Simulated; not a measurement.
# InNSc3Ge4Pr4, r2SCAN: a self-consistent calculation at fixed positions

Program: an electronic-structure code (development build), plane waves with its own PAW datasets. The cell is a stack of two films. It was generated, and needn't be a real material.

## Input

Lengths are in Å, energies in eV and positions fractional. Keys for the starting density, mixing and convergence are left out.

```yaml
crystal:
  lattice:
    - [4.597423, 0.052669, 0.032679]
    - [-0.050248, -4.385425, -0.010421]
    - [0.117856, 0.039394, 15.401873]
  atoms:
    - { symbol: In, position: [0.457379, 0.603675, 0.212279] }
    - { symbol: "N", position: [0.952682, 0.087011, 0.077721] }
    - { symbol: Sc, position: [0.937315, 0.559224, 0.078067] }
    - { symbol: Sc, position: [0.437899, 0.06917, 0.06142] }
    - { symbol: Sc, position: [0.966894, 0.089092, 0.221449] }
    - { symbol: Ge, position: [0.563419, 0.847625, 0.440224] }
    - { symbol: Ge, position: [0.048848, 0.786769, 0.766643] }
    - { symbol: Ge, position: [0.58239, 0.321319, 0.528863] }
    - { symbol: Ge, position: [0.09317, 0.326504, 0.872172] }
    - { symbol: Pr, position: [0.08231, 0.80194, 0.57529] }
    - { symbol: Pr, position: [0.588549, 0.795408, 0.901436] }
    - { symbol: Pr, position: [0.044654, 0.30715, 0.39399] }
    - { symbol: Pr, position: [0.585109, 0.320183, 0.722896] }
kpoints:
  mp_grid: { grid: [4, 4, 2], shift: [0.0, 0.5, 0.5] }
magnetization:
  spin_polarized: false
scf:
  occupations: { method: fermi_dirac }
  lower_state_search: standard
hamiltonian:
  pseudopotentials: { kind: paw }
  xc: r2scan
basis:
  ecutwfc: 500
```

## Result

- Free energy: -57427.5988 eV per cell, -4417.5076 eV per atom (its zero depends on the PAW datasets)
- Energy extrapolated to zero smearing: -57426.8881 eV per cell
- Valence electrons: 159
- k-points at the start of the run: 16
- Spin: not polarised

Electrons near each atom are the smooth valence density's integral over a sphere (radii in Å: In 1.40, N 1.02, Sc 1.40, Ge 1.40, Pr 1.40). The spheres may overlap, only waves up to 11 Å⁻¹ are summed, and the values aren't ionic charges.

| Atom | Electrons |
|---|---|
| In 1 | 11.55 |
| N 2 | 4.87 |
| Sc 3 | 9.68 |
| Sc 4 | 9.59 |
| Sc 5 | 9.54 |
| Ge 6 | 13.00 |
| Ge 7 | 13.05 |
| Ge 8 | 13.12 |
| Ge 9 | 12.90 |
| Pr 10 | 10.42 |
| Pr 11 | 10.52 |
| Pr 12 | 10.46 |
| Pr 13 | 10.41 |

Long-wave Fourier components of the smooth valence density, as its integral over the cell times exp(-iG·r), in electrons:

| h k l | d, Å | Re | Im |
|---|---|---|---|
| 0 0 1 | 15.400 | 0.36 | 4.33 |
| 0 0 2 | 7.700 | 6.31 | 0.77 |
| 0 0 3 | 5.133 | -30.6 | -12.2 |
| 1 0 0 | 4.596 | 3.47 | 3.02 |
| 1 0 1 | 4.422 | 14.9 | 0.38 |
| 1 0 -1 | 4.387 | 10.2 | -11.4 |
| 0 1 0 | 4.385 | -0.16 | -0.34 |
| 0 1 -1 | 4.222 | 3.79 | 4.17 |
| 0 1 1 | 4.212 | -2.98 | -3.36 |
| 1 0 2 | 3.972 | -12.4 | 10.6 |
| 1 0 -2 | 3.921 | -18.5 | 4.70 |
| 0 0 4 | 3.850 | 5.86 | -1.71 |
| 0 1 -2 | 3.818 | 4.96 | -4.20 |
| 0 1 2 | 3.803 | 6.49 | -5.54 |

This state isn't known to be the ground state.
